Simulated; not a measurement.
# Pr2Se6Yb2, PBE: a self-consistent calculation at fixed positions

Program: an electronic-structure code (development build), plane waves with its own PAW datasets. The cell matches entry 1532901 of the Crystallography Open Database, at 1.001 times its volume per atom.

## Input

Lengths are in Å, energies in eV and positions fractional. Keys for the starting density, mixing and convergence are left out.

```yaml
crystal:
  lattice:
    - [4.016626, 0.0, 0.0]
    - [2.008313, -6.528818, 0.0]
    - [0.0, 0.0, -9.871505]
  atoms:
    - { symbol: Pr, position: [0.74829, 0.50342, 0.75] }
    - { symbol: Pr, position: [0.25171, 0.49658, 0.25] }
    - { symbol: Se, position: [0.35599, 0.28802, 0.93736] }
    - { symbol: Se, position: [0.64401, 0.71198, 0.43736] }
    - { symbol: Se, position: [0.64401, 0.71198, 0.06264] }
    - { symbol: Se, position: [0.35599, 0.28802, 0.56264] }
    - { symbol: Yb, position: [0.0, 0.0, 0.0] }
    - { symbol: Yb, position: [0.0, 0.0, 0.5] }
    - { symbol: Se, position: [0.08671, 0.82658, 0.75] }
    - { symbol: Se, position: [0.91329, 0.17342, 0.25] }
kpoints:
  mp_grid: { grid: [5, 3, 2], shift: [0.0, 0.0, 0.0] }
magnetization:
  spin_polarized: false
scf:
  occupations: { method: fermi_dirac, width: 0.1242 }
  lower_state_search: "off"
hamiltonian:
  pseudopotentials: { kind: paw }
  xc: pbe
basis:
  ecutwfc: 420
```

## Result

- Free energy: -74290.3428 eV per cell, -7429.0343 eV per atom (its zero depends on the PAW datasets)
- Energy extrapolated to zero smearing: -74289.5895 eV per cell
- Valence electrons: 170
- k-points at the start of the run: 16
- Spin: not polarised

Electrons near each atom are the smooth valence density's integral over a sphere (radii in Å: Pr 1.40, Se 1.40, Yb 1.40). The spheres may overlap, only waves up to 11 Å⁻¹ are summed, and the values aren't ionic charges.

| Atom | Electrons |
|---|---|
| Pr 1 | 10.30 |
| Pr 2 | 10.30 |
| Se 3 | 15.07 |
| Se 4 | 15.07 |
| Se 5 | 15.07 |
| Se 6 | 15.07 |
| Yb 7 | 22.08 |
| Yb 8 | 22.08 |
| Se 9 | 15.16 |
| Se 10 | 15.16 |

Long-wave Fourier components of the smooth valence density, as its integral over the cell times exp(-iG·r), in electrons:

| h k l | d, Å | Re | Im |
|---|---|---|---|
| 0 1 0 | 6.529 | 22.1 | 0.00 |
| 0 1 1 | 5.446 | -4.44 | 0.00 |
| 0 1 -1 | 5.446 | 4.44 | 0.00 |
| 0 0 2 | 4.936 | 33.7 | 0.00 |
| 0 1 2 | 3.937 | 32.4 | 0.00 |
| 0 1 -2 | 3.937 | 32.4 | 0.00 |
| 1 0 0 | 3.839 | 27.3 | 0.00 |
| 1 1 0 | 3.839 | 27.3 | 0.00 |
| 1 0 1 | 3.578 | 13.5 | 0.00 |
| 1 0 -1 | 3.578 | -13.5 | 0.00 |
| 1 1 1 | 3.578 | -13.5 | 0.00 |
| 1 1 -1 | 3.578 | 13.5 | 0.00 |
| 0 2 0 | 3.264 | -7.25 | 0.00 |
| 0 2 1 | 3.099 | -25.6 | 0.00 |

This state isn't known to be the ground state.
